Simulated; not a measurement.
# Se4CrNb2, r2SCAN: a self-consistent calculation at fixed positions

Program: an electronic-structure code (development build), plane waves with its own PAW datasets. The cell is disordered. It was generated, and needn't be a real material.

## Input

Lengths are in Å, energies in eV and positions fractional. Keys for the starting density, mixing and convergence are left out.

```yaml
crystal:
  lattice:
    - [3.786745, -0.198049, -0.175648]
    - [0.286607, 6.2474, 0.590885]
    - [0.255557, -0.108591, 6.396193]
  atoms:
    - { symbol: Se, position: [0.903096, 0.007812, 0.081633] }
    - { symbol: Se, position: [0.36831, 0.769977, 0.960162] }
    - { symbol: Cr, position: [0.449236, 0.234478, 0.340798] }
    - { symbol: Se, position: [0.952733, 0.388182, 0.075216] }
    - { symbol: Se, position: [0.844741, 0.609298, 0.764975] }
    - { symbol: Nb, position: [0.429707, 0.215247, 0.79962] }
    - { symbol: Nb, position: [0.91379, 0.670496, 0.36301] }
kpoints:
  mp_grid: { grid: [5, 3, 3], shift: [0.0, 0.0, 0.0] }
magnetization:
  spin_polarized: false
scf:
  occupations: { method: methfessel_paxton, width: 0.0329 }
  lower_state_search: "off"
hamiltonian:
  pseudopotentials: { kind: paw }
  xc: r2scan
basis:
  ecutwfc: 500
```

## Result

- Free energy: -34414.0030 eV per cell, -4916.2861 eV per atom (its zero depends on the PAW datasets)
- Energy extrapolated to zero smearing: -34414.0029 eV per cell
- Valence electrons: 104
- k-points at the start of the run: 23
- Spin: not polarised

Electrons near each atom are the smooth valence density's integral over a sphere (radii in Å: Se 1.40, Cr 1.40, Nb 1.40). The spheres may overlap, only waves up to 11 Å⁻¹ are summed, and the values aren't ionic charges.

| Atom | Electrons |
|---|---|
| Se 1 | 15.32 |
| Se 2 | 15.20 |
| Cr 3 | 12.87 |
| Se 4 | 15.42 |
| Se 5 | 15.31 |
| Nb 6 | 10.99 |
| Nb 7 | 11.03 |

Long-wave Fourier components of the smooth valence density, as the integral over the cell of the density times exp(-iG·r), in electrons:

| h k l | d, Å | Re | Im |
|---|---|---|---|
| 0 0 1 | 6.382 | 30.1 | -4.15 |
| 0 1 0 | 6.262 | -7.63 | -0.17 |
| 0 1 1 | 4.657 | -4.18 | -3.85 |
| 0 1 -1 | 4.303 | 16.4 | 10.5 |
| 1 0 0 | 3.796 | 9.82 | 9.20 |
| 1 0 -1 | 3.269 | 9.37 | 7.93 |
| 1 -1 0 | 3.261 | -5.62 | -17.3 |
| 1 0 1 | 3.256 | 10.6 | -8.59 |
| 1 1 0 | 3.231 | -14.7 | 2.88 |
| 0 0 2 | 3.191 | 0.50 | 8.60 |
| 0 2 0 | 3.131 | -15.2 | -8.96 |
| 1 -1 -1 | 2.958 | -18.5 | 23.1 |
| 0 1 2 | 2.938 | 3.06 | 1.32 |
| 1 1 1 | 2.926 | 21.3 | -23.0 |

This state isn't known to be the ground state. Spin polarisation was switched off, and a magnetic state may lie much lower.
